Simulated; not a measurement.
# TiTe2, LDA: a self-consistent calculation at fixed positions

Program: an electronic-structure code (development build), plane waves with its own PAW datasets. The cell is disordered. It was generated, and needn't be a real material.

## Input

Lengths are in Å, energies in eV and positions fractional. Keys for the starting density, mixing and convergence are left out.

```yaml
crystal:
  lattice:
    - [4.316227, -0.309152, 0.349316]
    - [0.344266, 4.403908, -0.157704]
    - [-0.721436, 0.066441, 4.475991]
  atoms:
    - { symbol: Ti, position: [0.990565, 0.283373, 0.072193] }
    - { symbol: Te, position: [0.484836, 0.781303, 0.014463] }
    - { symbol: Te, position: [0.944866, 0.794851, 0.555931] }
kpoints:
  mp_grid: { grid: [4, 4, 4], shift: [0.0, 0.0, 0.5] }
magnetization:
  spin_polarized: false
scf:
  occupations: { method: fermi_dirac }
  lower_state_search: "off"
hamiltonian:
  pseudopotentials: { kind: paw }
  xc: lda
basis:
  ecutwfc: 420
```

## Result

- Free energy: -16103.8560 eV per cell, -5367.9520 eV per atom (its zero depends on the PAW datasets)
- Energy extrapolated to zero smearing: -16103.7588 eV per cell
- Valence electrons: 44
- k-points at the start of the run: 32
- Spin: not polarised

Electrons near each atom are the smooth valence density's integral over a sphere (radii in Å: Ti 1.40, Te 1.40). The spheres may overlap, only waves up to 11 Å⁻¹ are summed, and the values aren't ionic charges.

| Atom | Electrons |
|---|---|
| Ti 1 | 10.52 |
| Te 2 | 14.12 |
| Te 3 | 14.11 |

Long-wave Fourier components of the smooth valence density, as its integral over the cell times exp(-iG·r), in electrons:

| h k l | d, Å | Re | Im |
|---|---|---|---|
| 0 0 1 | 4.517 | 8.98 | -0.97 |
| 0 1 0 | 4.418 | 3.86 | 14.6 |
| 1 0 0 | 4.327 | 8.38 | 3.46 |
| 1 0 -1 | 3.257 | -10.8 | -4.51 |
| 0 1 -1 | 3.212 | 3.57 | -7.40 |
| 0 1 1 | 3.108 | -7.52 | -4.36 |
| 1 1 0 | 3.093 | -2.67 | -7.26 |
| 1 -1 0 | 3.090 | 0.93 | 8.53 |
| 1 0 1 | 3.007 | -12.1 | -2.80 |
| 1 1 -1 | 2.653 | 5.25 | -22.2 |
| 1 -1 -1 | 2.592 | -14.0 | 16.9 |
| 1 -1 1 | 2.511 | -2.58 | 21.5 |
| 1 1 1 | 2.462 | -7.14 | -20.0 |
| 0 0 2 | 2.259 | 15.8 | -10.3 |

This state isn't known to be the ground state.
